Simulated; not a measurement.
# Cd8C8Mg4, r2SCAN: a self-consistent calculation at fixed positions

Program: an electronic-structure code (development build), plane waves with its own PAW datasets. The cell is disordered. It was generated, and needn't be a real material.

## Input

Lengths are in Å, energies in eV and positions fractional. Keys for the starting density, mixing and convergence are left out.

```yaml
crystal:
  lattice:
    - [6.90321, 1.479069, 0.259649]
    - [0.627292, 7.085739, 1.034734]
    - [1.010514, 1.168609, 6.663844]
  atoms:
    - { symbol: Cd, position: [0.035598, 0.569998, 0.695147] }
    - { symbol: Cd, position: [0.289879, 0.159111, 0.386202] }
    - { symbol: Cd, position: [0.921224, 0.412641, 0.275359] }
    - { symbol: Cd, position: [0.909985, 0.191339, 0.707185] }
    - { symbol: Cd, position: [0.842037, 0.797053, 0.341078] }
    - { symbol: Cd, position: [0.637934, 0.978689, 0.69492] }
    - { symbol: Cd, position: [0.34247, 0.510421, 0.045216] }
    - { symbol: Cd, position: [0.583827, 0.115427, 0.045326] }
    - { symbol: C, position: [0.697146, 0.141942, 0.3343] }
    - { symbol: C, position: [0.599838, 0.421242, 0.777624] }
    - { symbol: C, position: [0.099116, 0.911971, 0.526088] }
    - { symbol: C, position: [0.711875, 0.377179, 0.067728] }
    - { symbol: C, position: [0.035285, 0.262404, 0.965669] }
    - { symbol: C, position: [0.232186, 0.966635, 0.737921] }
    - { symbol: C, position: [0.318017, 0.174651, 0.851294] }
    - { symbol: C, position: [0.691227, 0.622696, 0.838119] }
    - { symbol: Mg, position: [0.574803, 0.706965, 0.156407] }
    - { symbol: Mg, position: [0.466925, 0.750082, 0.558026] }
    - { symbol: Mg, position: [0.485898, 0.387307, 0.494091] }
    - { symbol: Mg, position: [0.182337, 0.914119, 0.10072] }
kpoints:
  mp_grid: { grid: [3, 3, 3], shift: [0.5, 0.0, 0.0] }
magnetization:
  spin_polarized: false
scf:
  occupations: { method: fermi_dirac, width: 0.0193 }
  lower_state_search: "off"
hamiltonian:
  pseudopotentials: { kind: paw }
  xc: r2scan
basis:
  ecutwfc: 500
```

## Result

- Free energy: -75833.7310 eV per cell, -3791.6865 eV per atom (its zero depends on the PAW datasets)
- Energy extrapolated to zero smearing: -75833.7235 eV per cell
- Valence electrons: 232
- k-points at the start of the run: 14
- Spin: not polarised

Electrons near each atom are the smooth valence density's integral over a sphere (radii in Å: Cd 1.40, C 1.06, Mg 1.40). The spheres may overlap, only waves up to 11 Å⁻¹ are summed, and the values aren't ionic charges.

| Atom | Electrons |
|---|---|
| Cd 1 | 18.75 |
| Cd 2 | 18.91 |
| Cd 3 | 18.81 |
| Cd 4 | 18.86 |
| Cd 5 | 18.88 |
| Cd 6 | 18.89 |
| Cd 7 | 18.80 |
| Cd 8 | 19.00 |
| C 9 | 3.42 |
| C 10 | 3.50 |
| C 11 | 3.29 |
| C 12 | 3.40 |
| C 13 | 3.38 |
| C 14 | 3.41 |
| C 15 | 3.33 |
| C 16 | 3.49 |
| Mg 17 | 9.16 |
| Mg 18 | 9.13 |
| Mg 19 | 9.04 |
| Mg 20 | 9.00 |

Long-wave Fourier components of the smooth valence density, as its integral over the cell times exp(-iG·r), in electrons:

| h k l | d, Å | Re | Im |
|---|---|---|---|
| 1 0 0 | 6.686 | -6.03 | 15.6 |
| 0 1 0 | 6.597 | 3.57 | -17.1 |
| 0 0 1 | 6.420 | -8.12 | -3.83 |
| 1 1 0 | 5.408 | -24.0 | 10.2 |
| 0 1 1 | 5.407 | -6.27 | 3.35 |
| 1 1 1 | 5.050 | 14.3 | 20.4 |
| 1 0 1 | 4.973 | -24.7 | -0.87 |
| 1 0 -1 | 4.350 | -13.8 | -11.6 |
| 1 -1 0 | 4.207 | -12.7 | 11.7 |
| 0 1 -1 | 4.073 | -12.2 | -14.5 |
| 1 -1 -1 | 3.678 | 12.9 | 31.6 |
| 1 1 -1 | 3.587 | 26.3 | -2.02 |
| 1 2 1 | 3.451 | 44.6 | 10.2 |
| 1 -1 1 | 3.379 | -36.2 | -15.0 |

This state isn't known to be the ground state.
